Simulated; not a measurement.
# Hg4Ba4S8, a composed functional: a self-consistent calculation at fixed positions

Program: an electronic-structure code (development build), plane waves with its own PAW datasets. The cell matches entry 4342638 of the Crystallography Open Database, at 0.987 times its volume per atom.

## Input

Lengths are in Å, energies in eV and positions fractional. Keys for the starting density, mixing and convergence are left out.

```yaml
crystal:
  lattice:
    - [4.19802191, 0.0, 0.0]
    - [0.0, 14.34415406, 0.0]
    - [0.0, 0.0, 7.30198973]
  atoms:
    - { symbol: Hg, position: [0.0, 0.35912, 0.57091] }
    - { symbol: Hg, position: [0.0, 0.64088, 0.07091] }
    - { symbol: Hg, position: [0.0, 0.14896, 0.23694] }
    - { symbol: Hg, position: [0.0, 0.85104, 0.73694] }
    - { symbol: Ba, position: [0.5, 0.39795, 0.0728] }
    - { symbol: Ba, position: [0.5, 0.60205, 0.5728] }
    - { symbol: Ba, position: [0.5, 0.109, 0.74947] }
    - { symbol: Ba, position: [0.5, 0.891, 0.24947] }
    - { symbol: S, position: [0.0, 0.5164, 0.2971] }
    - { symbol: S, position: [0.0, 0.4836, 0.7971] }
    - { symbol: S, position: [0.0, 0.2372, 0.9681] }
    - { symbol: S, position: [0.0, 0.7628, 0.4681] }
    - { symbol: S, position: [0.5, 0.278, 0.4599] }
    - { symbol: S, position: [0.5, 0.722, 0.9599] }
    - { symbol: S, position: [0.0, 0.0318, 0.459] }
    - { symbol: S, position: [0.0, 0.9682, 0.959] }
kpoints:
  mp_grid: { grid: [4, 2, 3], shift: [0.5, 0.5, 0.5] }
magnetization:
  spin_polarized: false
scf:
  occupations: { method: gaussian, width: 0.2964 }
  lower_state_search: "off"
hamiltonian:
  pseudopotentials: { kind: paw }
  xc: { exchange: { b88: 0.12, rpw86: 0.88 }, correlation: pbesol }
basis:
  ecutwfc: 420
```

## Result

- Free energy: -87034.2221 eV per cell, -5439.6389 eV per atom (its zero depends on the PAW datasets)
- Energy extrapolated to zero smearing: -87034.2221 eV per cell
- Valence electrons: 168
- k-points at the start of the run: 4
- Spin: not polarised

Electrons near each atom are the smooth valence density's integral over a sphere (radii in Å: Hg 1.40, Ba 1.40, S 1.32). The spheres may overlap, only waves up to 11 Å⁻¹ are summed, and the values aren't ionic charges.

| Atom | Electrons |
|---|---|
| Hg 1 | 18.61 |
| Hg 2 | 18.61 |
| Hg 3 | 18.67 |
| Hg 4 | 18.67 |
| Ba 5 | 7.36 |
| Ba 6 | 7.36 |
| Ba 7 | 7.35 |
| Ba 8 | 7.35 |
| S 9 | 5.39 |
| S 10 | 5.39 |
| S 11 | 5.40 |
| S 12 | 5.40 |
| S 13 | 5.30 |
| S 14 | 5.30 |
| S 15 | 5.40 |
| S 16 | 5.40 |

Long-wave Fourier components of the smooth valence density, as its integral over the cell times exp(-iG·r), in electrons:

| h k l | d, Å | Re | Im |
|---|---|---|---|
| 0 1 0 | 14.344 | -3.39 | 0.00 |
| 0 2 0 | 7.172 | -10.5 | 0.00 |
| 0 1 1 | 6.507 | -11.1 | 15.8 |
| 0 1 -1 | 6.507 | 11.1 | 15.8 |
| 0 2 1 | 5.117 | -29.1 | -21.2 |
| 0 2 -1 | 5.117 | 29.1 | -21.2 |
| 0 3 0 | 4.781 | -2.30 | 0.00 |
| 1 0 0 | 4.198 | 56.0 | 0.00 |
| 1 1 0 | 4.029 | 0.96 | 0.00 |
| 1 -1 0 | 4.029 | 0.96 | 0.00 |
| 0 3 1 | 4.000 | 2.51 | 7.72 |
| 0 3 -1 | 4.000 | -2.51 | 7.72 |
| 0 0 2 | 3.651 | -0.79 | -20.6 |
| 1 2 0 | 3.623 | -5.39 | 0.00 |

This state isn't known to be the ground state.
